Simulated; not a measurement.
# MnS2, a composed functional: a self-consistent calculation at fixed positions

Program: an electronic-structure code (development build), plane waves with its own PAW datasets. The cell is a known structure type with other elements put in, then strained and with its atoms displaced. It was generated, and needn't be a real material.

## Input

Lengths are in Å, energies in eV and positions fractional. Keys for the starting density, mixing and convergence are left out.

```yaml
crystal:
  lattice:
    - [3.220698, 0.037277, -0.115985]
    - [-1.578066, 2.915739, 0.063936]
    - [-0.164616, 0.009741, 4.530636]
  atoms:
    - { symbol: Mn, position: [0.998409, 0.013737, 0.00376] }
    - { symbol: S, position: [0.30821, 0.664334, 0.721225] }
    - { symbol: S, position: [0.663514, 0.287853, 0.296814] }
kpoints:
  mp_grid: { grid: [6, 6, 4], shift: [0.0, 0.5, 0.0] }
magnetization:
  spin_polarized: false
scf:
  occupations: { method: fermi_dirac }
  lower_state_search: "off"
hamiltonian:
  pseudopotentials: { kind: paw }
  xc:
    exchange: { pbe: { weight: 1.0, kappa: 1.228, mu: 0.2237 } }
    correlation: { pbe: { weight: 1.0, beta: 0.0347 } }
basis:
  ecutwfc: 420
```

## Result

- Free energy: -5731.1595 eV per cell, -1910.3865 eV per atom (its zero depends on the PAW datasets)
- Energy extrapolated to zero smearing: -5731.0840 eV per cell
- Valence electrons: 27
- k-points at the start of the run: 72
- Spin: not polarised

Electrons near each atom are the smooth valence density's integral over a sphere (radii in Å: Mn 1.40, S 1.32). The spheres may overlap, only waves up to 11 Å⁻¹ are summed, and the values aren't ionic charges.

| Atom | Electrons |
|---|---|
| Mn 1 | 15.08 |
| S 2 | 5.47 |
| S 3 | 5.46 |

Long-wave Fourier components of the smooth valence density, as its integral over the cell times exp(-iG·r), in electrons:

| h k l | d, Å | Re | Im |
|---|---|---|---|
| 0 0 1 | 4.522 | 10.6 | -0.19 |
| 0 1 0 | 2.934 | 8.38 | -1.19 |
| 1 0 0 | 2.846 | 8.01 | -0.10 |
| 1 -1 0 | 2.792 | 6.91 | 1.16 |
| 1 0 -1 | 2.478 | 6.43 | -0.10 |
| 0 1 1 | 2.467 | 6.20 | -1.30 |
| 0 1 -1 | 2.455 | 12.3 | 0.11 |
| 1 -1 -1 | 2.448 | 11.9 | 1.08 |
| 1 0 1 | 2.345 | 11.6 | -0.03 |
| 1 -1 1 | 2.309 | 6.91 | 0.84 |
| 0 0 2 | 2.261 | 5.96 | -0.12 |
| 1 0 -2 | 1.826 | 7.49 | 0.54 |
| 1 -1 -2 | 1.816 | 6.87 | 0.94 |
| 0 1 2 | 1.796 | 7.15 | -0.87 |

This state isn't known to be the ground state.
